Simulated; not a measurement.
# Bi2Ag2K4, a composed functional: a self-consistent calculation at fixed positions

Program: an electronic-structure code (development build), plane waves with its own PAW datasets. The cell matches entry 7209319 of the Crystallography Open Database, at 0.976 times its volume per atom.

## Input

Lengths are in Å, energies in eV and positions fractional. Keys for the starting density, mixing and convergence are left out.

```yaml
crystal:
  lattice:
    - [5.238143, 4.156784, 0.0]
    - [5.238143, -4.156784, 0.0]
    - [0.0, 0.0, -6.279819]
  atoms:
    - { symbol: Bi, position: [0.2302, 0.7698, 0.75] }
    - { symbol: Bi, position: [0.7698, 0.2302, 0.25] }
    - { symbol: Ag, position: [0.496, 0.496, 0.0] }
    - { symbol: Ag, position: [0.504, 0.504, 0.5] }
    - { symbol: K, position: [0.678, 0.976, 0.737] }
    - { symbol: K, position: [0.322, 0.024, 0.237] }
    - { symbol: K, position: [0.976, 0.678, 0.263] }
    - { symbol: K, position: [0.024, 0.322, 0.763] }
kpoints:
  mp_grid: { grid: [3, 3, 3], shift: [0.5, 0.5, 0.0] }
magnetization:
  spin_polarized: false
scf:
  occupations: { method: fermi_dirac }
  lower_state_search: "off"
hamiltonian:
  pseudopotentials: { kind: paw }
  xc: { exchange: { pbe: 0.41, slater: 0.59 }, correlation: pbe }
basis:
  ecutwfc: 420
```

## Result

- Free energy: -45279.4692 eV per cell, -5659.9336 eV per atom (its zero depends on the PAW datasets)
- Energy extrapolated to zero smearing: -45279.4683 eV per cell
- Valence electrons: 104
- k-points at the start of the run: 8
- Spin: not polarised

Electrons near each atom are the smooth valence density's integral over a sphere (radii in Å: Bi 1.40, Ag 1.40, K 1.40). The spheres may overlap, only waves up to 11 Å⁻¹ are summed, and the values aren't ionic charges.

| Atom | Electrons |
|---|---|
| Bi 1 | 12.96 |
| Bi 2 | 12.96 |
| Ag 3 | 18.03 |
| Ag 4 | 18.03 |
| K 5 | 7.83 |
| K 6 | 7.83 |
| K 7 | 7.83 |
| K 8 | 7.83 |

Long-wave Fourier components of the smooth valence density, as its integral over the cell times exp(-iG·r), in electrons:

| h k l | d, Å | Re | Im |
|---|---|---|---|
| 0 1 0 | 6.512 | -22.9 | 0.00 |
| 1 0 0 | 6.512 | -22.9 | 0.00 |
| 1 1 0 | 5.238 | 40.8 | 0.00 |
| 0 1 1 | 4.520 | -12.2 | -1.93 |
| 0 1 -1 | 4.520 | 12.2 | -1.93 |
| 1 0 1 | 4.520 | 12.2 | -1.93 |
| 1 0 -1 | 4.520 | -12.2 | -1.93 |
| 1 -1 0 | 4.157 | 2.20 | 0.00 |
| 1 1 1 | 4.022 | 0.00 | -0.18 |
| 1 1 -1 | 4.022 | 0.00 | -0.18 |
| 1 -1 1 | 3.466 | -17.0 | 0.00 |
| 1 -1 -1 | 3.466 | 17.0 | 0.00 |
| 0 2 0 | 3.256 | 13.7 | 0.00 |
| 2 0 0 | 3.256 | 13.7 | 0.00 |

This state isn't known to be the ground state.
